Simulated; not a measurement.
# Ge4Gd4Li8, r2SCAN: a self-consistent calculation at fixed positions

Program: an electronic-structure code (development build), plane waves with its own PAW datasets. The cell is a known structure type with other elements put in, at an estimated volume. It was generated, and needn't be a real material.

## Input

Lengths are in Å, energies in eV and positions fractional. Keys for the starting density, mixing and convergence are left out.

```yaml
crystal:
  lattice:
    - [4.699035, 0.0, 0.0]
    - [-2.349518, 4.069489, 0.0]
    - [-2.349518, 1.356496, 15.061627]
  atoms:
    - { symbol: Ge, position: [0.28318, 0.71682, 0.84944] }
    - { symbol: Ge, position: [0.71682, 0.28318, 0.15056] }
    - { symbol: Ge, position: [0.52957, 0.47043, 0.58871] }
    - { symbol: Ge, position: [0.47043, 0.52957, 0.41129] }
    - { symbol: Gd, position: [0.96525, 0.03475, 0.89585] }
    - { symbol: Gd, position: [0.03475, 0.96525, 0.10415] }
    - { symbol: Gd, position: [0.21964, 0.78036, 0.65882] }
    - { symbol: Gd, position: [0.78036, 0.21964, 0.34118] }
    - { symbol: Li, position: [0.59294, 0.40706, 0.77882] }
    - { symbol: Li, position: [0.40706, 0.59294, 0.22118] }
    - { symbol: Li, position: [0.9038, 0.0962, 0.7115] }
    - { symbol: Li, position: [0.0962, 0.9038, 0.2885] }
    - { symbol: Li, position: [0.1586, 0.8414, 0.4757] }
    - { symbol: Li, position: [0.8414, 0.1586, 0.5243] }
    - { symbol: Li, position: [0.3451, 0.6549, 0.0352] }
    - { symbol: Li, position: [0.6549, 0.3451, 0.9648] }
kpoints:
  mp_grid: { grid: [5, 5, 2], shift: [0.5, 0.5, 0.0] }
magnetization:
  spin_polarized: false
scf:
  occupations: { method: gaussian, width: 0.0105 }
  lower_state_search: standard
hamiltonian:
  pseudopotentials: { kind: paw }
  xc: r2scan
basis:
  ecutwfc: 500
```

## Result

- Free energy: -56209.1367 eV per cell, -3513.0710 eV per atom (its zero depends on the PAW datasets)
- Energy extrapolated to zero smearing: -56209.1365 eV per cell
- Valence electrons: 152
- k-points at the start of the run: 26 (the crystal's symmetry wasn't imposed)
- Spin: not polarised

Electrons near each atom are the smooth valence density's integral over a sphere (radii in Å: Ge 1.40, Gd 1.40, Li 1.40). The spheres may overlap, only waves up to 11 Å⁻¹ are summed, and the values aren't ionic charges.

| Atom | Electrons |
|---|---|
| Ge 1 | 13.09 |
| Ge 2 | 13.09 |
| Ge 3 | 13.03 |
| Ge 4 | 13.03 |
| Gd 5 | 16.04 |
| Gd 6 | 16.04 |
| Gd 7 | 15.97 |
| Gd 8 | 15.97 |
| Li 9 | 2.72 |
| Li 10 | 2.72 |
| Li 11 | 2.73 |
| Li 12 | 2.73 |
| Li 13 | 2.68 |
| Li 14 | 2.68 |
| Li 15 | 2.76 |
| Li 16 | 2.76 |

Long-wave Fourier components of the smooth valence density, as its integral over the cell times exp(-iG·r), in electrons:

| h k l | d, Å | Re | Im |
|---|---|---|---|
| 0 0 1 | 15.062 | 1.15 | 0.00 |
| 0 0 2 | 7.531 | -1.64 | 0.00 |
| 0 0 3 | 5.021 | -3.01 | 0.00 |
| 0 1 0 | 4.053 | 3.20 | 0.00 |
| 1 -1 -1 | 4.053 | 3.26 | 0.00 |
| 1 0 0 | 4.053 | 3.20 | 0.00 |
| 0 1 1 | 4.005 | -0.33 | 0.00 |
| 1 -1 0 | 4.005 | -0.30 | 0.00 |
| 1 0 -1 | 4.005 | -0.32 | 0.00 |
| 0 1 -1 | 3.829 | 53.4 | 0.00 |
| 1 -1 -2 | 3.829 | 53.4 | 0.00 |
| 1 0 1 | 3.829 | 53.3 | 0.00 |
| 0 0 4 | 3.765 | -57.6 | 0.00 |
| 0 1 2 | 3.711 | 0.08 | 0.00 |

This state isn't known to be the ground state.
